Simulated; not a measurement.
# HF6Li8, PBE: a self-consistent calculation at fixed positions

Program: an electronic-structure code (development build), plane waves with its own PAW datasets. The cell is a slab in vacuum. It was generated, and needn't be a real material.

## Input

Lengths are in Å, energies in eV and positions fractional. Keys for the starting density, mixing and convergence are left out.

```yaml
crystal:
  lattice:
    - [5.458814, 0.0, 0.0]
    - [-2.740865, 15.159579, 0.0]
    - [0.0, 0.0, 19.94953074]
  atoms:
    - { symbol: H, position: [0.875957, 0.763199, 0.51555528] }
    - { symbol: F, position: [0.372481, 0.073499, 0.47340927] }
    - { symbol: F, position: [0.933624, 0.160718, 0.53130296] }
    - { symbol: F, position: [0.648772, 0.617252, 0.51133589] }
    - { symbol: F, position: [0.550487, 0.801313, 0.47450592] }
    - { symbol: F, position: [0.78547, 0.34705, 0.49084715] }
    - { symbol: F, position: [0.107146, 0.875378, 0.51631164] }
    - { symbol: Li, position: [0.374873, 0.635391, 0.47419741] }
    - { symbol: Li, position: [0.619845, 0.217296, 0.46869704] }
    - { symbol: Li, position: [0.456662, 0.504798, 0.49090777] }
    - { symbol: Li, position: [0.713977, 0.055175, 0.50192268] }
    - { symbol: Li, position: [0.941999, 0.574932, 0.52618933] }
    - { symbol: Li, position: [0.497667, 0.371441, 0.47211021] }
    - { symbol: Li, position: [0.082736, 0.439307, 0.52247695] }
    - { symbol: Li, position: [0.731771, 0.924561, 0.50941736] }
kpoints:
  mp_grid: { grid: [4, 2, 1], shift: [0.0, 0.0, 0.0] }
magnetization:
  spin_polarized: false
scf:
  occupations: { method: fermi_dirac }
hamiltonian:
  pseudopotentials: { kind: paw }
  xc: pbe
basis:
  ecutwfc: 420
```

## Result

- Free energy: -6503.7027 eV per cell, -433.5802 eV per atom (its zero depends on the PAW datasets)
- Energy extrapolated to zero smearing: -6503.6325 eV per cell
- Valence electrons: 67
- k-points at the start of the run: 6
- Spin: not polarised

Electrons near each atom are the smooth valence density's integral over a sphere (radii in Å: H 0.66, F 0.96, Li 1.40). The spheres may overlap, only waves up to 11 Å⁻¹ are summed, and the values aren't ionic charges.

| Atom | Electrons |
|---|---|
| H 1 | 0.36 |
| F 2 | 6.62 |
| F 3 | 6.63 |
| F 4 | 6.71 |
| F 5 | 6.58 |
| F 6 | 6.69 |
| F 7 | 6.53 |
| Li 8 | 3.16 |
| Li 9 | 2.39 |
| Li 10 | 3.01 |
| Li 11 | 2.81 |
| Li 12 | 2.86 |
| Li 13 | 3.31 |
| Li 14 | 2.67 |
| Li 15 | 2.34 |

Long-wave Fourier components of the smooth valence density, as its integral over the cell times exp(-iG·r), in electrons:

| h k l | d, Å | Re | Im |
|---|---|---|---|
| 0 0 1 | 19.950 | -65.8 | -0.57 |
| 0 1 0 | 15.160 | 2.16 | 0.49 |
| 0 1 1 | 12.070 | -2.16 | -0.77 |
| 0 1 -1 | 12.070 | -2.01 | -0.35 |
| 0 0 2 | 9.975 | 62.3 | 1.09 |
| 0 1 2 | 8.333 | 2.02 | 1.19 |
| 0 1 -2 | 8.333 | 1.66 | 0.37 |
| 0 2 0 | 7.580 | -0.28 | -1.95 |
| 0 2 1 | 7.086 | 1.28 | 2.31 |
| 0 2 -1 | 7.086 | -0.80 | 1.32 |
| 0 0 3 | 6.650 | -57.0 | -1.51 |
| 0 1 3 | 6.090 | -1.73 | -1.69 |
| 0 1 -3 | 6.090 | -1.09 | -0.52 |
| 0 2 2 | 6.035 | -2.08 | -2.40 |

This state isn't known to be the ground state.
